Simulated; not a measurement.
# Ce2Si2Os2, PBE: a self-consistent calculation at fixed positions

Program: an electronic-structure code (development build), plane waves with its own PAW datasets. The cell is strained, with displaced atoms. It was generated, and needn't be a real material.

## Input

Lengths are in Å, energies in eV and positions fractional. Keys for the starting density, mixing and convergence are left out.

```yaml
crystal:
  lattice:
    - [4.292005, -0.115099, -0.025634]
    - [-0.115099, 4.241582, 0.00249]
    - [-0.042793, 0.004157, 6.983524]
  atoms:
    - { symbol: Ce, position: [0.280746, 0.291512, 0.687525] }
    - { symbol: Ce, position: [0.773068, 0.779531, 0.312348] }
    - { symbol: Si, position: [0.221745, 0.249897, 0.202583] }
    - { symbol: Si, position: [0.807488, 0.823537, 0.82128] }
    - { symbol: Os, position: [0.749855, 0.280788, 0.018639] }
    - { symbol: Os, position: [0.261079, 0.743174, 0.037606] }
kpoints:
  mp_grid: { grid: [4, 4, 3], shift: [0.5, 0.0, 0.5] }
magnetization:
  spin_polarized: true
scf:
  occupations: { method: fermi_dirac }
hamiltonian:
  pseudopotentials: { kind: paw }
  xc: pbe
basis:
  ecutwfc: 420
```

## Result

- Free energy: -37194.8210 eV per cell, -6199.1368 eV per atom (its zero depends on the PAW datasets)
- Energy extrapolated to zero smearing: -37194.6435 eV per cell
- Valence electrons: 64
- k-points at the start of the run: 24
- Spin: collinear
- Total spin moment of the cell: about 1.0 μB

Electrons near each atom are the smooth valence density's integral over a sphere (radii in Å: Ce 1.40, Si 1.40, Os 1.40). The spheres may overlap, only waves up to 11 Å⁻¹ are summed, and the values aren't ionic charges. The spin moments are the program's own, from other spheres that don't overlap.

| Atom | Electrons | Spin moment, μB |
|---|---|---|
| Ce 1 | 9.34 | 0.66 |
| Ce 2 | 9.50 | 0.26 |
| Si 3 | 3.90 | 0.00 |
| Si 4 | 3.58 | -0.01 |
| Os 5 | 15.02 | -0.03 |
| Os 6 | 15.04 | -0.03 |

Long-wave Fourier components of the smooth valence density, as its integral over the cell times exp(-iG·r), in electrons:

| h k l | d, Å | Re | Im |
|---|---|---|---|
| 0 0 1 | 6.983 | 23.0 | -5.24 |
| 1 0 0 | 4.287 | 0.04 | 0.00 |
| 0 1 0 | 4.237 | -2.32 | 0.13 |
| 1 0 -1 | 3.673 | -7.12 | 1.94 |
| 1 0 1 | 3.634 | 6.43 | -1.03 |
| 0 1 1 | 3.623 | 7.15 | -1.35 |
| 0 1 -1 | 3.621 | -11.2 | 1.53 |
| 0 0 2 | 3.492 | 8.68 | -6.84 |
| 1 -1 0 | 3.098 | -6.64 | 0.12 |
| 1 1 0 | 2.936 | 7.89 | 1.98 |
| 1 -1 -1 | 2.842 | -19.2 | -3.70 |
| 1 -1 1 | 2.822 | -19.0 | 2.14 |
| 1 0 -2 | 2.723 | 7.30 | -0.43 |
| 1 1 -1 | 2.714 | 19.3 | -0.18 |

This state isn't known to be the ground state. An open f shell has many self-consistent states, and a run often ends in a higher one.
